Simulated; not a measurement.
# As2V6, r2SCAN: a self-consistent calculation at fixed positions

Program: an electronic-structure code (development build), plane waves with its own PAW datasets. The cell is disordered. It was generated, and needn't be a real material.

## Input

Lengths are in Å, energies in eV and positions fractional. Keys for the starting density, mixing and convergence are left out.

```yaml
crystal:
  lattice:
    - [5.253736, -0.091514, 0.552993]
    - [0.658272, 5.29151, -0.133599]
    - [-0.425621, -0.685063, 4.650373]
  atoms:
    - { symbol: As, position: [0.229461, 0.360901, 0.867891] }
    - { symbol: As, position: [0.541981, 0.871025, 0.795991] }
    - { symbol: V, position: [0.023011, 0.790308, 0.610806] }
    - { symbol: V, position: [0.927398, 0.141483, 0.129017] }
    - { symbol: V, position: [0.852962, 0.650921, 0.086037] }
    - { symbol: V, position: [0.68855, 0.291585, 0.690872] }
    - { symbol: V, position: [0.362335, 0.03218, 0.372126] }
    - { symbol: V, position: [0.431603, 0.52631, 0.318461] }
kpoints:
  mp_grid: { grid: [4, 4, 4], shift: [0.5, 0.0, 0.5] }
magnetization:
  spin_polarized: false
scf:
  occupations: { method: fermi_dirac }
  lower_state_search: "off"
hamiltonian:
  pseudopotentials: { kind: paw }
  xc: r2scan
basis:
  ecutwfc: 500
```

## Result

- Free energy: -27229.5538 eV per cell, -3403.6942 eV per atom (its zero depends on the PAW datasets)
- Energy extrapolated to zero smearing: -27229.4091 eV per cell
- Valence electrons: 108
- k-points at the start of the run: 32
- Spin: not polarised

Electrons near each atom are the smooth valence density's integral over a sphere (radii in Å: As 1.40, V 1.40). The spheres may overlap, only waves up to 11 Å⁻¹ are summed, and the values aren't ionic charges.

| Atom | Electrons |
|---|---|
| As 1 | 14.38 |
| As 2 | 14.32 |
| V 3 | 12.07 |
| V 4 | 12.14 |
| V 5 | 12.34 |
| V 6 | 12.21 |
| V 7 | 12.21 |
| V 8 | 12.18 |

Long-wave Fourier components of the smooth valence density, as its integral over the cell times exp(-iG·r), in electrons:

| h k l | d, Å | Re | Im |
|---|---|---|---|
| 1 0 0 | 5.252 | -4.64 | -0.11 |
| 0 1 0 | 5.217 | 0.96 | -0.52 |
| 0 0 1 | 4.640 | 4.60 | 7.32 |
| 1 1 0 | 3.918 | -5.31 | 3.18 |
| 0 1 -1 | 3.831 | -6.92 | -6.84 |
| 1 0 1 | 3.540 | 6.80 | 3.53 |
| 1 -1 0 | 3.517 | 3.84 | 0.21 |
| 1 0 -1 | 3.418 | 13.8 | 10.4 |
| 0 1 1 | 3.190 | -6.46 | -3.01 |
| 1 1 -1 | 3.172 | -5.52 | 5.01 |
| 1 -1 1 | 3.024 | 5.14 | 6.46 |
| 1 1 1 | 2.842 | -22.5 | -11.9 |
| 2 0 0 | 2.626 | 7.14 | 11.8 |
| 1 -1 -1 | 2.624 | 10.6 | 25.8 |

This state isn't known to be the ground state.
